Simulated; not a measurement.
# F4Cl4Sn4, a composed functional: a self-consistent calculation at fixed positions

Program: an electronic-structure code (development build), plane waves with its own PAW datasets. The cell is strained, with displaced atoms. It was generated, and needn't be a real material.

## Input

Lengths are in Å, energies in eV and positions fractional. Keys for the starting density, mixing and convergence are left out.

```yaml
crystal:
  lattice:
    - [5.879977, -0.030979, -0.00842]
    - [-0.022073, 4.233995, -0.02242]
    - [-0.013932, -0.052061, 9.973403]
  atoms:
    - { symbol: F, position: [0.411217, 0.207658, 0.511874] }
    - { symbol: F, position: [0.095875, 0.720741, 0.009324] }
    - { symbol: F, position: [0.891462, 0.176307, 0.971979] }
    - { symbol: F, position: [0.614064, 0.795716, 0.480126] }
    - { symbol: Cl, position: [0.403172, 0.278652, 0.869965] }
    - { symbol: Cl, position: [0.101207, 0.754747, 0.349705] }
    - { symbol: Cl, position: [0.902675, 0.239428, 0.663113] }
    - { symbol: Cl, position: [0.611891, 0.769438, 0.142419] }
    - { symbol: Sn, position: [0.182494, 0.235518, 0.085575] }
    - { symbol: Sn, position: [0.292983, 0.804155, 0.581984] }
    - { symbol: Sn, position: [0.704796, 0.272246, 0.427369] }
    - { symbol: Sn, position: [0.759854, 0.731952, 0.917911] }
kpoints:
  mp_grid: { grid: [3, 4, 2], shift: [0.5, 0.0, 0.5] }
magnetization:
  spin_polarized: false
scf:
  occupations: { method: fermi_dirac }
  lower_state_search: "off"
hamiltonian:
  pseudopotentials: { kind: paw }
  xc:
    exchange: { pbe: { weight: 1.0, kappa: 0.712, mu: 0.274 } }
    correlation: pbesol
basis:
  ecutwfc: 420
```

## Result

- Free energy: -31934.5153 eV per cell, -2661.2096 eV per atom (its zero depends on the PAW datasets)
- Energy extrapolated to zero smearing: -31934.5153 eV per cell
- Valence electrons: 112
- k-points at the start of the run: 12
- Spin: not polarised

Electrons near each atom are the smooth valence density's integral over a sphere (radii in Å: F 0.96, Cl 1.28, Sn 1.40). The spheres may overlap, only waves up to 11 Å⁻¹ are summed, and the values aren't ionic charges.

| Atom | Electrons |
|---|---|
| F 1 | 6.86 |
| F 2 | 6.75 |
| F 3 | 6.79 |
| F 4 | 6.78 |
| Cl 5 | 6.26 |
| Cl 6 | 6.22 |
| Cl 7 | 6.21 |
| Cl 8 | 6.26 |
| Sn 9 | 12.14 |
| Sn 10 | 12.24 |
| Sn 11 | 12.29 |
| Sn 12 | 12.22 |

Long-wave Fourier components of the smooth valence density, as its integral over the cell times exp(-iG·r), in electrons:

| h k l | d, Å | Re | Im |
|---|---|---|---|
| 0 0 1 | 9.973 | 0.84 | 0.84 |
| 1 0 0 | 5.880 | -0.56 | 2.59 |
| 1 0 -1 | 5.071 | 20.5 | 1.63 |
| 1 0 1 | 5.059 | 18.3 | -0.49 |
| 0 0 2 | 4.987 | 42.1 | 1.67 |
| 0 1 0 | 4.234 | 6.86 | 0.15 |
| 0 1 -1 | 3.912 | -2.59 | 0.16 |
| 0 1 1 | 3.882 | -5.34 | 1.55 |
| 1 0 -2 | 3.808 | 21.1 | 4.03 |
| 1 0 2 | 3.797 | -26.6 | -0.71 |
| 1 -1 0 | 3.453 | -0.39 | -0.93 |
| 1 1 0 | 3.419 | -1.64 | -4.00 |
| 0 0 3 | 3.324 | -1.32 | 1.04 |
| 1 -1 1 | 3.270 | 25.4 | 6.31 |

This state isn't known to be the ground state.
